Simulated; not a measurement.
# Cl12Ti4, r2SCAN: a self-consistent calculation at fixed positions

Program: an electronic-structure code (development build), plane waves with its own PAW datasets. The cell is a known structure type with other elements put in, then strained and with its atoms displaced. It was generated, and needn't be a real material.

## Input

Lengths are in Å, energies in eV and positions fractional. Keys for the starting density, mixing and convergence are left out.

```yaml
crystal:
  lattice:
    - [10.676745, 0.212262, -0.047192]
    - [0.122549, 6.132037, -0.041912]
    - [-0.024924, -0.03834, 5.661376]
  atoms:
    - { symbol: Cl, position: [0.995711, 0.084937, 0.999659] }
    - { symbol: Cl, position: [0.496634, 0.93048, 0.500846] }
    - { symbol: Cl, position: [0.660946, 0.083401, 0.997606] }
    - { symbol: Cl, position: [0.839225, 0.89421, 0.487487] }
    - { symbol: Cl, position: [0.152276, 0.899203, 0.480159] }
    - { symbol: Cl, position: [0.345856, 0.091498, 0.989042] }
    - { symbol: Cl, position: [0.504073, 0.556805, 0.980189] }
    - { symbol: Cl, position: [0.002589, 0.433346, 0.501653] }
    - { symbol: Cl, position: [0.163117, 0.591429, 0.012415] }
    - { symbol: Cl, position: [0.337211, 0.39903, 0.498232] }
    - { symbol: Cl, position: [0.666174, 0.404606, 0.49843] }
    - { symbol: Cl, position: [0.82957, 0.590613, 0.004653] }
    - { symbol: Ti, position: [0.005413, 0.75264, 0.766331] }
    - { symbol: Ti, position: [0.502624, 0.241134, 0.270695] }
    - { symbol: Ti, position: [0.496384, 0.252422, 0.726888] }
    - { symbol: Ti, position: [0.002166, 0.7571, 0.219458] }
kpoints:
  mp_grid: { grid: [2, 3, 3], shift: [0.5, 0.0, 0.0] }
magnetization:
  spin_polarized: false
scf:
  occupations: { method: fermi_dirac }
  lower_state_search: "off"
hamiltonian:
  pseudopotentials: { kind: paw }
  xc: r2scan
basis:
  ecutwfc: 500
```

## Result

- Free energy: -23049.6252 eV per cell, -1440.6016 eV per atom (its zero depends on the PAW datasets)
- Energy extrapolated to zero smearing: -23049.6063 eV per cell
- Valence electrons: 132
- k-points at the start of the run: 9
- Spin: not polarised

Electrons near each atom are the smooth valence density's integral over a sphere (radii in Å: Cl 1.28, Ti 1.40). The spheres may overlap, only waves up to 11 Å⁻¹ are summed, and the values aren't ionic charges.

| Atom | Electrons |
|---|---|
| Cl 1 | 6.25 |
| Cl 2 | 6.30 |
| Cl 3 | 6.24 |
| Cl 4 | 6.25 |
| Cl 5 | 6.28 |
| Cl 6 | 6.25 |
| Cl 7 | 6.27 |
| Cl 8 | 6.24 |
| Cl 9 | 6.30 |
| Cl 10 | 6.30 |
| Cl 11 | 6.23 |
| Cl 12 | 6.21 |
| Ti 13 | 10.91 |
| Ti 14 | 11.00 |
| Ti 15 | 11.13 |
| Ti 16 | 11.10 |

Long-wave Fourier components of the smooth valence density, as the integral over the cell of the density times exp(-iG·r), in electrons:

| h k l | d, Å | Re | Im |
|---|---|---|---|
| 1 0 0 | 10.670 | -0.09 | 0.14 |
| 0 1 0 | 6.128 | 0.50 | -0.34 |
| 0 0 1 | 5.661 | 0.19 | -0.49 |
| 1 1 0 | 5.408 | -0.35 | 43.2 |
| 2 0 0 | 5.335 | 41.9 | -0.89 |
| 1 -1 0 | 5.225 | -0.20 | -42.8 |
| 1 0 -1 | 5.018 | 4.05 | 2.13 |
| 1 0 1 | 4.983 | 4.79 | -1.16 |
| 0 1 -1 | 4.186 | -0.64 | 5.62 |
| 0 1 1 | 4.131 | 0.87 | 2.81 |
| 2 1 0 | 4.105 | 3.59 | -0.23 |
| 2 -1 0 | 3.947 | 0.36 | 1.58 |
| 1 1 -1 | 3.942 | 0.19 | -0.42 |
| 2 0 -1 | 3.899 | 0.69 | -1.37 |

This state isn't known to be the ground state.
